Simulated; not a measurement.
# F8Cs2As2, a composed functional: a self-consistent calculation at fixed positions

Program: an electronic-structure code (development build), plane waves with its own PAW datasets. The cell matches entry 7117910 of the Crystallography Open Database, at 1.039 times its volume per atom.

## Input

Lengths are in Å, energies in eV and positions fractional. Keys for the starting density, mixing and convergence are left out.

```yaml
crystal:
  lattice:
    - [6.682196, 0.0, 0.0]
    - [0.0, 4.935522, 0.0]
    - [-3.211376, 0.0, 7.980486]
  atoms:
    - { symbol: F, position: [0.5457, 0.956, 0.704] }
    - { symbol: F, position: [0.4543, 0.456, 0.296] }
    - { symbol: Cs, position: [0.09711, 0.7934, 0.78213] }
    - { symbol: Cs, position: [0.90289, 0.2934, 0.21787] }
    - { symbol: F, position: [0.494, 0.3642, 0.8738] }
    - { symbol: F, position: [0.506, 0.8642, 0.1262] }
    - { symbol: As, position: [0.54168, 0.2912, 0.68915] }
    - { symbol: As, position: [0.45832, 0.7912, 0.31085] }
    - { symbol: F, position: [0.8398, 0.315, 0.8337] }
    - { symbol: F, position: [0.1602, 0.815, 0.1663] }
    - { symbol: F, position: [0.2339, 0.283, 0.5867] }
    - { symbol: F, position: [0.7661, 0.783, 0.4133] }
kpoints:
  mp_grid: { grid: [3, 4, 3], shift: [0.5, 0.0, 0.5] }
magnetization:
  spin_polarized: false
scf:
  occupations: { method: fermi_dirac }
  lower_state_search: "off"
hamiltonian:
  pseudopotentials: { kind: paw }
  xc: { exchange: r2scan, correlation: pbe }
basis:
  ecutwfc: 500
```

## Result

- Free energy: -27584.4013 eV per cell, -2298.7001 eV per atom (its zero depends on the PAW datasets)
- Energy extrapolated to zero smearing: -27584.4013 eV per cell
- Valence electrons: 104
- k-points at the start of the run: 15
- Spin: not polarised

Electrons near each atom are the smooth valence density's integral over a sphere (radii in Å: F 0.96, Cs 1.40, As 1.40). The spheres may overlap, only waves up to 11 Å⁻¹ are summed, and the values aren't ionic charges.

| Atom | Electrons |
|---|---|
| F 1 | 6.86 |
| F 2 | 6.86 |
| Cs 3 | 6.69 |
| Cs 4 | 6.69 |
| F 5 | 6.79 |
| F 6 | 6.79 |
| As 7 | 15.51 |
| As 8 | 15.51 |
| F 9 | 6.76 |
| F 10 | 6.76 |
| F 11 | 6.76 |
| F 12 | 6.76 |

Long-wave Fourier components of the smooth valence density, as the integral over the cell of the density times exp(-iG·r), in electrons:

| h k l | d, Å | Re | Im |
|---|---|---|---|
| 0 0 1 | 7.981 | -6.50 | 0.00 |
| 1 0 0 | 6.199 | -32.0 | 0.00 |
| 1 0 -1 | 6.128 | 13.4 | 0.00 |
| 0 1 1 | 4.198 | 31.3 | -3.14 |
| 0 1 -1 | 4.198 | -31.3 | 3.14 |
| 1 0 1 | 4.195 | 1.27 | 0.00 |
| 1 0 -2 | 4.129 | 27.4 | 0.00 |
| 0 0 2 | 3.990 | -35.6 | 0.00 |
| 1 1 0 | 3.861 | 6.84 | -0.99 |
| 1 -1 0 | 3.861 | -6.84 | -0.99 |
| 1 1 -1 | 3.844 | 37.8 | -4.42 |
| 1 -1 -1 | 3.844 | -37.8 | -4.42 |
| 2 0 -1 | 3.341 | -7.69 | 0.00 |
| 1 1 1 | 3.196 | -7.78 | -4.87 |

This state isn't known to be the ground state.
